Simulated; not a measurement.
# Nb2P2Cd2I2CH2, r2SCAN: a self-consistent calculation at fixed positions

Program: an electronic-structure code (development build), plane waves with its own PAW datasets. The cell is a stack of two films. It was generated, and needn't be a real material.

## Input

Lengths are in Å, energies in eV and positions fractional. Keys for the starting density, mixing and convergence are left out.

```yaml
crystal:
  lattice:
    - [4.508074, -0.042519, 0.065565]
    - [-1.752046, -6.39835, -0.013156]
    - [0.108958, -0.01538, 7.598359]
  atoms:
    - { symbol: Nb, position: [0.32367, 0.61223, 0.382262] }
    - { symbol: Nb, position: [0.015173, 0.002169, 0.053651] }
    - { symbol: P, position: [0.903672, 0.311335, 0.218993] }
    - { symbol: P, position: [0.434127, 0.308885, 0.219115] }
    - { symbol: Cd, position: [0.900745, 0.774982, 0.347608] }
    - { symbol: Cd, position: [0.430997, 0.842863, 0.094159] }
    - { symbol: I, position: [0.087238, 0.337715, 0.611506] }
    - { symbol: I, position: [0.234936, 0.825022, 0.748677] }
    - { symbol: C, position: [0.03407, 0.622641, 0.555081] }
    - { symbol: H, position: [0.676453, 0.489471, 0.940281] }
    - { symbol: H, position: [0.806077, 0.620737, 0.549714] }
kpoints:
  mp_grid: { grid: [4, 3, 3], shift: [0.0, 0.0, 0.5] }
magnetization:
  spin_polarized: false
scf:
  occupations: { method: gaussian, width: 0.0239 }
  lower_state_search: "off"
hamiltonian:
  pseudopotentials: { kind: paw }
  xc: r2scan
basis:
  ecutwfc: 500
```

## Result

- Free energy: -42507.3061 eV per cell, -3864.3006 eV per atom (its zero depends on the PAW datasets)
- Energy extrapolated to zero smearing: -42507.3053 eV per cell
- Valence electrons: 116
- k-points at the start of the run: 19
- Spin: not polarised

Electrons near each atom are the smooth valence density's integral over a sphere (radii in Å: Nb 1.40, P 1.39, Cd 1.40, I 1.40, C 1.06, H 0.66). The spheres may overlap, only waves up to 11 Å⁻¹ are summed, and the values aren't ionic charges.

| Atom | Electrons |
|---|---|
| Nb 1 | 12.24 |
| Nb 2 | 11.46 |
| P 3 | 4.75 |
| P 4 | 4.73 |
| Cd 5 | 19.39 |
| Cd 6 | 19.22 |
| I 7 | 15.34 |
| I 8 | 15.29 |
| C 9 | 4.70 |
| H 10 | 0.49 |
| H 11 | 1.00 |

Long-wave Fourier components of the smooth valence density, as its integral over the cell times exp(-iG·r), in electrons:

| h k l | d, Å | Re | Im |
|---|---|---|---|
| 0 0 1 | 7.596 | -6.51 | -18.5 |
| 0 1 0 | 6.415 | 7.21 | 36.1 |
| 0 1 1 | 4.910 | 42.0 | -0.82 |
| 0 1 -1 | 4.892 | 13.7 | 5.03 |
| 1 0 0 | 4.358 | 18.3 | -24.8 |
| 1 -1 0 | 4.127 | -8.67 | 7.32 |
| 1 0 1 | 3.828 | -4.83 | 5.99 |
| 0 0 2 | 3.798 | -3.55 | -12.3 |
| 1 0 -1 | 3.734 | -33.3 | -6.08 |
| 1 -1 1 | 3.665 | -5.08 | -14.6 |
| 1 -1 -1 | 3.589 | -5.54 | 11.5 |
| 0 1 2 | 3.273 | -15.5 | -14.6 |
| 0 1 -2 | 3.263 | 16.7 | 2.76 |
| 1 1 0 | 3.241 | 4.71 | -6.63 |

This state isn't known to be the ground state.
